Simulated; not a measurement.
# Br8Pa2, PBE: a self-consistent calculation at fixed positions

Program: an electronic-structure code (development build), plane waves with its own PAW datasets. The cell matches entry 1527192 of the Crystallography Open Database, at 1.031 times its volume per atom.

## Input

Lengths are in Å, energies in eV and positions fractional. Keys for the starting density, mixing and convergence are left out.

```yaml
crystal:
  lattice:
    - [-4.457129, 4.457129, 4.019195]
    - [4.457129, -4.457129, 4.019195]
    - [4.457129, 4.457129, -4.019195]
  atoms:
    - { symbol: Br, position: [0.361, 0.804, 0.557] }
    - { symbol: Br, position: [0.804, 0.747, 0.443] }
    - { symbol: Br, position: [0.747, 0.804, 0.943] }
    - { symbol: Br, position: [0.804, 0.361, 0.057] }
    - { symbol: Br, position: [0.639, 0.196, 0.443] }
    - { symbol: Br, position: [0.196, 0.639, 0.943] }
    - { symbol: Br, position: [0.253, 0.196, 0.057] }
    - { symbol: Br, position: [0.196, 0.253, 0.557] }
    - { symbol: Pa, position: [0.125, 0.875, 0.25] }
    - { symbol: Pa, position: [0.875, 0.125, 0.75] }
kpoints:
  mp_grid: { grid: [3, 3, 3], shift: [0.5, 0.5, 0.5] }
magnetization:
  spin_polarized: false
scf:
  occupations: { method: fermi_dirac }
  lower_state_search: "off"
hamiltonian:
  pseudopotentials: { kind: paw }
  xc: pbe
basis:
  ecutwfc: 420
```

## Result

- Free energy: -49575.3421 eV per cell, -4957.5342 eV per atom (its zero depends on the PAW datasets)
- Energy extrapolated to zero smearing: -49575.0398 eV per cell
- Valence electrons: 82
- k-points at the start of the run: 6
- Spin: not polarised

Electrons near each atom are the smooth valence density's integral over a sphere (radii in Å: Br 1.40, Pa 1.40). The spheres may overlap, only waves up to 11 Å⁻¹ are summed, and the values aren't ionic charges.

| Atom | Electrons |
|---|---|
| Br 1 | 6.12 |
| Br 2 | 6.12 |
| Br 3 | 6.12 |
| Br 4 | 6.12 |
| Br 5 | 6.12 |
| Br 6 | 6.12 |
| Br 7 | 6.12 |
| Br 8 | 6.12 |
| Pa 9 | 9.63 |
| Pa 10 | 9.63 |

Long-wave Fourier components of the smooth valence density, as its integral over the cell times exp(-iG·r), in electrons:

| h k l | d, Å | Re | Im |
|---|---|---|---|
| 0 1 0 | 5.970 | 13.6 | 0.00 |
| 0 1 -1 | 5.970 | -13.6 | 0.00 |
| 1 0 0 | 5.970 | 13.6 | 0.00 |
| 1 0 -1 | 5.970 | 13.6 | 0.00 |
| 1 -1 1 | 4.457 | -19.8 | 0.00 |
| 1 -1 -1 | 4.457 | 19.8 | 0.00 |
| 0 1 1 | 3.571 | -0.12 | 0.00 |
| 0 1 -2 | 3.571 | 0.12 | 0.00 |
| 1 0 1 | 3.571 | 0.12 | 0.00 |
| 1 0 -2 | 3.571 | 0.12 | 0.00 |
| 1 -2 0 | 3.571 | 0.12 | 0.00 |
| 1 -2 1 | 3.571 | 0.12 | 0.00 |
| 2 -1 0 | 3.571 | 0.12 | 0.00 |
| 2 -1 -1 | 3.571 | -0.12 | 0.00 |

This state isn't known to be the ground state.
